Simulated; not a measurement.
# Nb2Sb2S2, a composed functional: a self-consistent calculation at fixed positions

Program: an electronic-structure code (development build), plane waves with its own PAW datasets. The cell is a known structure type with other elements put in, at an estimated volume. It was generated, and needn't be a real material.

## Input

Lengths are in Å, energies in eV and positions fractional. Keys for the starting density, mixing and convergence are left out.

```yaml
crystal:
  lattice:
    - [0.0, 0.0, 4.982689]
    - [3.6255, 0.0, 0.0]
    - [1.81275, 6.263952, -2.491345]
  atoms:
    - { symbol: Nb, position: [0.6232, 0.8768, 0.2464], spin: 1.0 }
    - { symbol: Nb, position: [0.3768, 0.1232, 0.7536], spin: 1.0 }
    - { symbol: Sb, position: [0.235, 0.5, 0.0] }
    - { symbol: Sb, position: [0.765, 0.5, 0.0] }
    - { symbol: S, position: [0.212, 0.788, 0.424] }
    - { symbol: S, position: [0.788, 0.212, 0.576] }
kpoints:
  mp_grid: { grid: [2, 3, 2], shift: [0, 0, 0] }
magnetization:
  spin_polarized: true
scf:
  occupations: { method: methfessel_paxton, width: 0.0247 }
hamiltonian:
  pseudopotentials: { kind: paw }
  xc: { preset: r2scan0, exx: 0.177 }
basis:
  ecutwfc: 500
```

## Result

The hybrid ran on the mesh above. Its free energy and density were then corrected to a 4×5×3 mesh, by adding the change that an r2SCAN run showed between the two meshes.

- Free energy: -23936.3990 eV per cell, -3989.3998 eV per atom (its zero depends on the PAW datasets)
- Valence electrons: 68
- k-points at the start of the run: 6
- Spin: collinear
- Total spin moment of the cell: about 0.4 μB

Electrons near each atom are the smooth valence density's integral over a sphere (radii in Å: Nb 1.40, Sb 1.40, S 1.32). The spheres may overlap, only waves up to 11 Å⁻¹ are summed, and the values aren't ionic charges. The spin moments are the program's own, from other spheres that don't overlap.

| Atom | Electrons | Spin moment, μB |
|---|---|---|
| Nb 1 | 11.33 | 0.23 |
| Nb 2 | 11.33 | 0.23 |
| Sb 3 | 13.79 | -0.01 |
| Sb 4 | 13.79 | -0.01 |
| S 5 | 5.34 | 0.03 |
| S 6 | 5.34 | 0.03 |

Long-wave Fourier components of the smooth valence density, as its integral over the cell times exp(-iG·r), in electrons:

| h k l | d, Å | Re | Im |
|---|---|---|---|
| 0 0 1 | 6.264 | 17.6 | 0.00 |
| 1 0 -1 | 4.630 | -9.60 | 0.00 |
| 1 0 0 | 4.630 | -9.60 | 0.00 |
| 0 1 0 | 3.483 | -7.21 | 0.00 |
| 0 1 1 | 3.483 | -7.20 | 0.00 |
| 1 0 -2 | 3.201 | 7.51 | 0.00 |
| 1 0 1 | 3.201 | 7.51 | 0.00 |
| 0 0 2 | 3.132 | 7.67 | 0.00 |
| 1 1 0 | 2.932 | -9.72 | 0.00 |
| 1 -1 -1 | 2.932 | -9.72 | 0.00 |
| 0 1 2 | 2.738 | -27.3 | 0.00 |
| 0 1 -1 | 2.738 | -27.3 | 0.00 |
| 1 1 -1 | 2.655 | -5.50 | 0.00 |
| 1 -1 0 | 2.655 | -5.50 | 0.00 |

This state isn't known to be the ground state.
